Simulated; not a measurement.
# ZnAl2Se4, Hartree-Fock: a self-consistent calculation at fixed positions

Program: an electronic-structure code (development build), plane waves with its own PAW datasets. The cell is strained, with displaced atoms. It was generated, and needn't be a real material.

## Input

Lengths are in Å, energies in eV and positions fractional. Keys for the starting density, mixing and convergence are left out.

```yaml
crystal:
  lattice:
    - [-0.00163, 5.702059, 0.001709]
    - [5.701679, -0.00163, 0.001434]
    - [2.848604, 2.848522, -5.646081]
  atoms:
    - { symbol: Zn, position: [0.988996, 0.009631, 0.01711] }
    - { symbol: Al, position: [0.761053, 0.236868, 0.513446] }
    - { symbol: Se, position: [0.34382, 0.3725, 0.73436] }
    - { symbol: Se, position: [0.567268, 0.135864, 0.275955] }
    - { symbol: Se, position: [0.888883, 0.841834, 0.761334] }
    - { symbol: Se, position: [0.150452, 0.636794, 0.205441] }
    - { symbol: Al, position: [0.453278, 0.532024, 0.041634] }
kpoints:
  mp_grid: { grid: [2, 2, 2], shift: [0, 0, 0] }
magnetization:
  spin_polarized: false
scf:
  occupations: { method: cold, width: 0.0718 }
hamiltonian:
  pseudopotentials: { kind: paw }
  xc: hf
basis:
  ecutwfc: 420
```

## Result

The hybrid ran on the mesh above. Its free energy and density were then corrected to a 4×4×3 mesh, by adding the change that a PBE run showed between the two meshes.

- Free energy: -26056.9541 eV per cell, -3722.4220 eV per atom (its zero depends on the PAW datasets)
- Valence electrons: 82
- k-points at the start of the run: 8
- Spin: not polarised

Electrons near each atom are the smooth valence density's integral over a sphere (radii in Å: Zn 1.40, Al 1.40, Se 1.40). The spheres may overlap, only waves up to 11 Å⁻¹ are summed, and the values aren't ionic charges.

| Atom | Electrons |
|---|---|
| Zn 1 | 11.15 |
| Al 2 | 1.79 |
| Se 3 | 15.08 |
| Se 4 | 15.11 |
| Se 5 | 15.11 |
| Se 6 | 15.50 |
| Al 7 | 2.74 |

Long-wave Fourier components of the smooth valence density, as its integral over the cell times exp(-iG·r), in electrons:

| h k l | d, Å | Re | Im |
|---|---|---|---|
| 0 0 1 | 5.648 | 11.7 | -0.69 |
| 1 0 0 | 5.091 | 7.14 | -6.54 |
| 0 1 0 | 5.091 | 6.85 | -0.07 |
| 1 0 1 | 5.089 | 11.8 | 3.54 |
| 0 1 1 | 5.089 | 4.39 | 4.41 |
| 1 -1 0 | 4.033 | 9.73 | -3.76 |
| 1 1 1 | 4.031 | 9.93 | -3.42 |
| 1 -1 -1 | 3.282 | 10.1 | -40.9 |
| 1 1 0 | 3.282 | 5.53 | 45.4 |
| 1 -1 1 | 3.282 | 5.63 | 44.8 |
| 1 1 2 | 3.280 | 17.4 | -46.8 |
| 1 0 -1 | 3.143 | 15.1 | -7.10 |
| 0 1 -1 | 3.143 | 7.52 | 7.67 |
| 0 1 2 | 3.141 | 13.2 | 5.82 |

This state isn't known to be the ground state.
